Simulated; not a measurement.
# Al6Si6Na6, a composed functional: a self-consistent calculation at fixed positions

Program: an electronic-structure code (development build), plane waves with its own PAW datasets. The cell is a slab in vacuum. It was generated, and needn't be a real material.

## Input

Lengths are in Å, energies in eV and positions fractional. Keys for the starting density, mixing and convergence are left out.

```yaml
crystal:
  lattice:
    - [4.099713, 0.0, 0.0]
    - [-0.034605, -8.381962, 0.0]
    - [0.0, 0.0, 26.89353306]
  atoms:
    - { symbol: Al, position: [0.245755, 0.172046, 0.39663002] }
    - { symbol: Al, position: [0.224535, 0.418576, 0.53341124] }
    - { symbol: Al, position: [0.251685, 0.66096, 0.66658571] }
    - { symbol: Al, position: [0.736213, 0.066633, 0.33749946] }
    - { symbol: Al, position: [0.744947, 0.288971, 0.46098085] }
    - { symbol: Al, position: [0.739563, 0.539541, 0.60115345] }
    - { symbol: Si, position: [0.242743, 0.89274, 0.3638367] }
    - { symbol: Si, position: [0.252991, 0.121354, 0.49708737] }
    - { symbol: Si, position: [0.234623, 0.373398, 0.62806718] }
    - { symbol: Si, position: [0.783101, 0.352679, 0.37044785] }
    - { symbol: Si, position: [0.74494, 0.583286, 0.50632522] }
    - { symbol: Si, position: [0.726135, 0.842034, 0.63680672] }
    - { symbol: Na, position: [0.274054, 0.581416, 0.41390104] }
    - { symbol: Na, position: [0.276085, 0.817047, 0.54829079] }
    - { symbol: Na, position: [0.265957, 0.06883, 0.68393889] }
    - { symbol: Na, position: [0.766993, 0.654881, 0.31606111] }
    - { symbol: Na, position: [0.748374, 0.899415, 0.44844837] }
    - { symbol: Na, position: [0.747296, 0.137531, 0.58530313] }
kpoints:
  mp_grid: { grid: [5, 2, 1], shift: [0.5, 0.5, 0.0] }
magnetization:
  spin_polarized: false
scf:
  occupations: { method: fermi_dirac }
  lower_state_search: "off"
hamiltonian:
  pseudopotentials: { kind: paw }
  xc: { exchange: r2scan, correlation: pbe }
efield:
  axis: 3
  dipole_correction: true
basis:
  ecutwfc: 500
```

## Result

- Free energy: -16008.5333 eV per cell, -889.3630 eV per atom (its zero depends on the PAW datasets)
- Energy extrapolated to zero smearing: -16008.5093 eV per cell
- Valence electrons: 96
- k-points at the start of the run: 5
- Spin: not polarised

Electrons near each atom are the smooth valence density's integral over a sphere (radii in Å: Al 1.40, Si 1.40, Na 1.40). The spheres may overlap, only waves up to 11 Å⁻¹ are summed, and the values aren't ionic charges.

| Atom | Electrons |
|---|---|
| Al 1 | 2.14 |
| Al 2 | 2.08 |
| Al 3 | 1.86 |
| Al 4 | 1.97 |
| Al 5 | 2.05 |
| Al 6 | 2.08 |
| Si 7 | 3.24 |
| Si 8 | 3.24 |
| Si 9 | 3.30 |
| Si 10 | 3.32 |
| Si 11 | 3.32 |
| Si 12 | 3.15 |
| Na 13 | 8.27 |
| Na 14 | 8.29 |
| Na 15 | 8.20 |
| Na 16 | 8.19 |
| Na 17 | 8.29 |
| Na 18 | 8.29 |

Long-wave Fourier components of the smooth valence density, as its integral over the cell times exp(-iG·r), in electrons:

| h k l | d, Å | Re | Im |
|---|---|---|---|
| 0 0 1 | 26.893 | -71.6 | -0.23 |
| 0 0 2 | 13.447 | 20.8 | 0.42 |
| 0 0 3 | 8.964 | 14.2 | -0.39 |
| 0 1 0 | 8.382 | 7.99 | 9.03 |
| 0 1 1 | 8.002 | 3.01 | 3.84 |
| 0 1 -1 | 8.002 | -14.4 | -16.8 |
| 0 1 2 | 7.113 | -7.25 | -8.28 |
| 0 1 -2 | 7.113 | 10.3 | 12.0 |
| 0 0 4 | 6.723 | -15.2 | 0.01 |
| 0 1 3 | 6.122 | 1.40 | 0.62 |
| 0 1 -3 | 6.122 | -1.68 | -1.96 |
| 0 0 5 | 5.379 | 1.01 | 0.57 |
| 0 1 4 | 5.245 | 6.13 | 8.59 |
| 0 1 -4 | 5.245 | -1.44 | -1.62 |

This state isn't known to be the ground state.
